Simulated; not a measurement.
# ONH, a composed functional: a self-consistent calculation at fixed positions

Program: an electronic-structure code (development build), plane waves with its own PAW datasets. The system is an isolated atom, molecule or cluster in a periodic box.

## Input

Lengths are in Å, energies in eV and positions fractional. Keys for the starting density, mixing and convergence are left out.

```yaml
crystal:
  lattice:
    - [8.683437, 0.0, 0.0]
    - [0.0, 9.232644, 0.0]
    - [0.0, 0.0, 9.711301]
  atoms:
    - { symbol: O, position: [0.507269658, 0.560091977, 0.580316381], spin: 0.5 }
    - { symbol: "N", position: [0.476750369, 0.454487573, 0.514913024], spin: 0.5 }
    - { symbol: H, position: [0.523249631, 0.439908023, 0.419683619] }
kpoints:
  mp_grid: { grid: [1, 1, 1], shift: [0.0, 0.0, 0.0] }
magnetization:
  spin_polarized: true
scf:
  occupations: { method: gaussian, width: 0.0266 }
hamiltonian:
  pseudopotentials: { kind: paw }
  xc: { exchange: r2scan, correlation: pbesol }
basis:
  ecutwfc: 500
total_charge: 1
```

## Result

- Free energy: -960.0216 eV per cell, -320.0072 eV per atom (its zero depends on the PAW datasets)
- Energy extrapolated to zero smearing: -960.0216 eV per cell
- Valence electrons: 11
- k-points at the start of the run: 1
- Spin: collinear
- Total spin moment of the cell: about 1.0 μB

Electrons near each atom are the smooth valence density's integral over a sphere (radii in Å: O 0.95, N 1.02, H 0.66). The spheres may overlap, only waves up to 11 Å⁻¹ are summed, and the values aren't ionic charges. The spin moments are the program's own, from other spheres that don't overlap.

| Atom | Electrons | Spin moment, μB |
|---|---|---|
| O 1 | 5.77 | 0.32 |
| N 2 | 5.49 | 0.11 |
| H 3 | 0.88 | 0.06 |

Long-wave Fourier components of the smooth valence density, as its integral over the cell times exp(-iG·r), in electrons:

| h k l | d, Å | Re | Im |
|---|---|---|---|
| 0 0 1 | 9.711 | -9.85 | 2.82 |
| 0 1 0 | 9.233 | -9.97 | 0.55 |
| 1 0 0 | 8.683 | -10.5 | -0.32 |
| 0 1 1 | 6.691 | 8.00 | -2.86 |
| 0 1 -1 | 6.691 | 9.87 | 2.22 |
| 1 0 1 | 6.473 | 9.37 | -2.36 |
| 1 0 -1 | 6.473 | 9.39 | 3.04 |
| 1 1 0 | 6.325 | 9.23 | -0.25 |
| 1 -1 0 | 6.325 | 9.76 | 0.85 |
| 1 1 1 | 5.300 | -7.35 | 2.37 |
| 1 1 -1 | 5.300 | -9.17 | -2.34 |
| 1 -1 1 | 5.300 | -9.65 | 1.86 |
| 1 -1 -1 | 5.300 | -7.86 | -3.14 |
| 0 0 2 | 4.856 | 6.94 | -4.54 |

This state isn't known to be the ground state.
